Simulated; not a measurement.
# GaW4S8, a composed functional: a self-consistent calculation at fixed positions

Program: an electronic-structure code (development build), plane waves with its own PAW datasets. The cell is a known structure type with other elements put in, then strained and with its atoms displaced. It was generated, and needn't be a real material.

## Input

Lengths are in Å, energies in eV and positions fractional. Keys for the starting density, mixing and convergence are left out.

```yaml
crystal:
  lattice:
    - [3.470835, 6.078171, 0.141579]
    - [-3.487695, 6.087905, 0.013123]
    - [0.111309, -3.981872, 5.577566]
  atoms:
    - { symbol: Ga, position: [0.011139, 0.990485, 0.998858] }
    - { symbol: W, position: [0.389405, 0.40013, 0.60071] }
    - { symbol: W, position: [0.812753, 0.389322, 0.601278] }
    - { symbol: W, position: [0.386141, 0.80683, 0.597865] }
    - { symbol: S, position: [0.132972, 0.140805, 0.417321] }
    - { symbol: S, position: [0.138467, 0.131395, 0.852009] }
    - { symbol: S, position: [0.584042, 0.135664, 0.848007] }
    - { symbol: S, position: [0.129913, 0.592676, 0.856193] }
    - { symbol: W, position: [0.401444, 0.386637, 0.182937] }
    - { symbol: S, position: [0.62413, 0.629649, 0.368381] }
    - { symbol: S, position: [0.119092, 0.623358, 0.367666] }
    - { symbol: S, position: [0.625609, 0.124037, 0.361798] }
    - { symbol: S, position: [0.63175, 0.635097, 0.881477] }
kpoints:
  mp_grid: { grid: [3, 3, 3], shift: [0.0, 0.0, 0.5] }
magnetization:
  spin_polarized: false
scf:
  occupations: { method: methfessel_paxton, width: 0.0345 }
  lower_state_search: "off"
hamiltonian:
  pseudopotentials: { kind: paw }
  xc: { exchange: { pbe: 0.73, b88: 0.27 }, correlation: vwn5 }
basis:
  ecutwfc: 420
```

## Result

- Free energy: -53112.3880 eV per cell, -4085.5683 eV per atom (its zero depends on the PAW datasets)
- Energy extrapolated to zero smearing: -53112.3875 eV per cell
- Valence electrons: 117
- k-points at the start of the run: 14
- Spin: not polarised

Electrons near each atom are the smooth valence density's integral over a sphere (radii in Å: Ga 1.40, W 1.40, S 1.32). The spheres may overlap, only waves up to 11 Å⁻¹ are summed, and the values aren't ionic charges.

| Atom | Electrons |
|---|---|
| Ga 1 | 12.15 |
| W 2 | 12.77 |
| W 3 | 12.84 |
| W 4 | 12.87 |
| S 5 | 5.53 |
| S 6 | 5.55 |
| S 7 | 5.49 |
| S 8 | 5.54 |
| W 9 | 12.86 |
| S 10 | 5.72 |
| S 11 | 5.86 |
| S 12 | 5.92 |
| S 13 | 5.79 |

Long-wave Fourier components of the smooth valence density, as its integral over the cell times exp(-iG·r), in electrons:

| h k l | d, Å | Re | Im |
|---|---|---|---|
| 1 0 0 | 5.760 | -12.2 | -12.9 |
| 1 1 -1 | 5.675 | -13.8 | 11.2 |
| 0 1 0 | 5.657 | -12.4 | -11.1 |
| 0 0 1 | 5.625 | -13.3 | 11.3 |
| 1 1 0 | 4.995 | 19.7 | 0.43 |
| 0 1 -1 | 4.961 | 19.8 | 0.65 |
| 1 0 -1 | 4.804 | 17.2 | -0.85 |
| 1 0 1 | 3.532 | 12.6 | 1.28 |
| 1 2 -1 | 3.508 | 12.9 | 1.23 |
| 2 1 -1 | 3.497 | 12.2 | -0.59 |
| 1 -1 0 | 3.477 | 11.8 | -1.48 |
| 0 1 1 | 3.429 | 12.3 | 1.00 |
| 1 1 -2 | 3.425 | 12.4 | -0.44 |
| 2 1 0 | 3.026 | 16.0 | -11.3 |

This state isn't known to be the ground state.
